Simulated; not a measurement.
# In4Sb8S16Br4, r2SCAN: a self-consistent calculation at fixed positions

Program: an electronic-structure code (development build), plane waves with its own PAW datasets. The cell is strained, with displaced atoms. It was generated, and needn't be a real material.

## Input

Lengths are in Å, energies in eV and positions fractional. Keys for the starting density, mixing and convergence are left out.

```yaml
crystal:
  lattice:
    - [0.222825, 7.674006, -0.318569]
    - [10.256773, -1.62784, -0.140156]
    - [-4.232853, 2.210909, -10.213929]
  atoms:
    - { symbol: In, position: [0.172671, 0.096173, 0.412347] }
    - { symbol: In, position: [0.660648, 0.128819, 0.446052] }
    - { symbol: In, position: [0.342265, 0.890101, 0.568385] }
    - { symbol: In, position: [0.824818, 0.903291, 0.572683] }
    - { symbol: Sb, position: [0.004853, 0.301914, 0.219721] }
    - { symbol: Sb, position: [0.525842, 0.312195, 0.218805] }
    - { symbol: Sb, position: [0.468244, 0.691414, 0.792123] }
    - { symbol: Sb, position: [0.965857, 0.677408, 0.783163] }
    - { symbol: Sb, position: [0.335945, 0.312174, 0.891414] }
    - { symbol: Sb, position: [0.863927, 0.313539, 0.901865] }
    - { symbol: Sb, position: [0.166124, 0.691158, 0.096753] }
    - { symbol: Sb, position: [0.634441, 0.685419, 0.106338] }
    - { symbol: S, position: [0.108408, 0.072459, 0.641159] }
    - { symbol: S, position: [0.616905, 0.090133, 0.652492] }
    - { symbol: S, position: [0.411342, 0.930123, 0.347455] }
    - { symbol: S, position: [0.896809, 0.921689, 0.341569] }
    - { symbol: S, position: [0.187351, 0.524715, 0.86278] }
    - { symbol: S, position: [0.655682, 0.52439, 0.864107] }
    - { symbol: S, position: [0.3251, 0.488753, 0.127858] }
    - { symbol: S, position: [0.844358, 0.49246, 0.125374] }
    - { symbol: S, position: [0.057201, 0.174172, 0.963185] }
    - { symbol: S, position: [0.524869, 0.17691, 0.97653] }
    - { symbol: S, position: [0.432574, 0.834831, 0.037399] }
    - { symbol: S, position: [0.964315, 0.825516, 0.024607] }
    - { symbol: S, position: [0.238513, 0.142179, 0.207869] }
    - { symbol: S, position: [0.749006, 0.143091, 0.218425] }
    - { symbol: S, position: [0.255646, 0.854647, 0.789396] }
    - { symbol: S, position: [0.767023, 0.862162, 0.782578] }
    - { symbol: Br, position: [0.41851, 0.339116, 0.532781] }
    - { symbol: Br, position: [0.944864, 0.320949, 0.533174] }
    - { symbol: Br, position: [0.042487, 0.670827, 0.452629] }
    - { symbol: Br, position: [0.562972, 0.679293, 0.475303] }
kpoints:
  mp_grid: { grid: [3, 2, 2], shift: [0.0, 0.5, 0.5] }
magnetization:
  spin_polarized: false
scf:
  occupations: { method: fermi_dirac }
  lower_state_search: "off"
hamiltonian:
  pseudopotentials: { kind: paw }
  xc: r2scan
basis:
  ecutwfc: 500
```

## Result

- Free energy: -100119.4724 eV per cell, -3128.7335 eV per atom (its zero depends on the PAW datasets)
- Energy extrapolated to zero smearing: -100119.4719 eV per cell
- Valence electrons: 296
- k-points at the start of the run: 6
- Spin: not polarised

Electrons near each atom are the smooth valence density's integral over a sphere (radii in Å: In 1.40, Sb 1.40, S 1.32, Br 1.40). The spheres may overlap, only waves up to 11 Å⁻¹ are summed, and the values aren't ionic charges.

| Atom | Electrons |
|---|---|
| In 1 | 11.42 |
| In 2 | 11.36 |
| In 3 | 11.32 |
| In 4 | 11.41 |
| Sb 5 | 12.96 |
| Sb 6 | 12.86 |
| Sb 7 | 12.94 |
| Sb 8 | 12.87 |
| Sb 9 | 12.88 |
| Sb 10 | 12.86 |
| Sb 11 | 12.96 |
| Sb 12 | 12.79 |
| S 13 | 5.32 |
| S 14 | 5.38 |
| S 15 | 5.34 |
| S 16 | 5.28 |
| S 17 | 5.34 |
| S 18 | 5.28 |
| S 19 | 5.27 |
| S 20 | 5.29 |
| S 21 | 5.28 |
| S 22 | 5.21 |
| S 23 | 5.31 |
| S 24 | 5.23 |
| S 25 | 5.34 |
| S 26 | 5.38 |
| S 27 | 5.32 |
| S 28 | 5.29 |
| Br 29 | 6.08 |
| Br 30 | 6.09 |
| Br 31 | 6.07 |
| Br 32 | 6.10 |

Long-wave Fourier components of the smooth valence density, as its integral over the cell times exp(-iG·r), in electrons:

| h k l | d, Å | Re | Im |
|---|---|---|---|
| 0 0 1 | 10.198 | 16.8 | -0.10 |
| 0 1 0 | 9.557 | 5.10 | -0.77 |
| 0 1 -1 | 8.803 | -22.5 | 4.84 |
| 1 0 0 | 7.484 | -0.87 | -3.19 |
| 1 0 1 | 6.665 | 1.36 | -5.55 |
| 1 -1 1 | 6.385 | -2.93 | 2.96 |
| 1 -1 0 | 6.026 | -1.80 | 3.19 |
| 0 1 1 | 5.953 | -81.4 | 0.83 |
| 1 1 0 | 5.766 | 2.33 | -3.72 |
| 1 0 -1 | 5.553 | 1.04 | -5.55 |
| 0 1 -2 | 5.416 | -9.46 | 2.62 |
| 1 1 -1 | 5.199 | 5.19 | 0.55 |
| 0 2 -1 | 5.124 | -27.7 | -3.43 |
| 0 0 2 | 5.099 | 7.67 | 1.51 |

This state isn't known to be the ground state.
